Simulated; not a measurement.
# Eu2OI2, PBE with spin-orbit coupling: a self-consistent calculation at fixed positions

Program: an electronic-structure code (development build), plane waves with its own PAW datasets. The cell is a crystal's, with a point defect. It was generated, and needn't be a real material.

## Input

Lengths are in Å, energies in eV and positions fractional. Keys for the starting density, mixing and convergence are left out.

```yaml
crystal:
  lattice:
    - [4.051068, -0.022221, -0.00496]
    - [-0.022221, 4.030016, 0.002496]
    - [-0.011411, 0.005742, 9.406845]
  atoms:
    - { symbol: Eu, position: [0.971325, 0.457541, 0.115109], spin: 7, spin_axis: [-0.00121, 0.00061, 1.0] }
    - { symbol: Eu, position: [0.454882, 0.994322, 0.863743], spin: 7, spin_axis: [-0.00121, 0.00061, 1.0] }
    - { symbol: O, position: [0.017579, 0.971504, 0.983191] }
    - { symbol: I, position: [0.977705, 0.508491, 0.665785] }
    - { symbol: I, position: [0.511598, 0.007316, 0.340111] }
kpoints:
  mp_grid: { grid: [5, 5, 2], shift: [0.5, 0.5, 0.5] }
magnetization:
  noncollinear: true
  spin_orbit: true
scf:
  occupations: { method: fermi_dirac }
hamiltonian:
  pseudopotentials: { kind: paw_fr }
  xc: pbe
basis:
  ecutwfc: 420
```

## Result

- Free energy: -33157.9974 eV per cell, -6631.5995 eV per atom (its zero depends on the PAW datasets)
- Energy extrapolated to zero smearing: -33157.9018 eV per cell
- Valence electrons: 74
- k-points at the start of the run: 50
- Spin: spinor wavefunctions
- Total spin moment of the cell: about (8.4, 0.8, 11.1) μB

Electrons near each atom are the smooth valence density's integral over a sphere (radii in Å: Eu 1.40, O 0.95, I 1.40). The spheres may overlap, only waves up to 11 Å⁻¹ are summed, and the values aren't ionic charges. The spin moments are the program's own, under a smooth weight round each atom that overlaps its neighbours', so an atom can show some of a neighbour's spin and they needn't add up to the total.

| Atom | Electrons | Spin moment (x, y, z), μB |
|---|---|---|
| Eu 1 | 14.77 | 4.04, 0.28, 4.86 |
| Eu 2 | 14.88 | 3.52, 0.42, 5.16 |
| O 3 | 5.71 | 0.11, 0.01, 0.15 |
| I 4 | 15.12 | 0.00, 0.00, -0.01 |
| I 5 | 15.10 | -0.01, 0.00, -0.01 |

Long-wave Fourier components of the smooth valence density, as its integral over the cell times exp(-iG·r), in electrons:

| h k l | d, Å | Re | Im |
|---|---|---|---|
| 0 0 1 | 9.407 | 11.3 | 2.39 |
| 0 0 2 | 4.703 | -7.25 | 1.63 |
| 1 0 0 | 4.051 | 5.45 | 0.88 |
| 0 1 0 | 4.030 | 5.63 | -1.71 |
| 1 0 -1 | 3.724 | 3.59 | -7.58 |
| 1 0 1 | 3.717 | 9.81 | 2.73 |
| 0 1 1 | 3.706 | 0.45 | -5.08 |
| 0 1 -1 | 3.703 | 7.26 | 2.86 |
| 0 0 3 | 3.136 | 11.2 | -2.59 |
| 1 0 -2 | 3.073 | 1.26 | 35.4 |
| 1 0 2 | 3.066 | 11.6 | -37.3 |
| 0 1 2 | 3.062 | 0.33 | 38.8 |
| 0 1 -2 | 3.058 | 4.73 | -38.1 |
| 1 -1 0 | 2.873 | -33.3 | -4.35 |

This state isn't known to be the ground state.
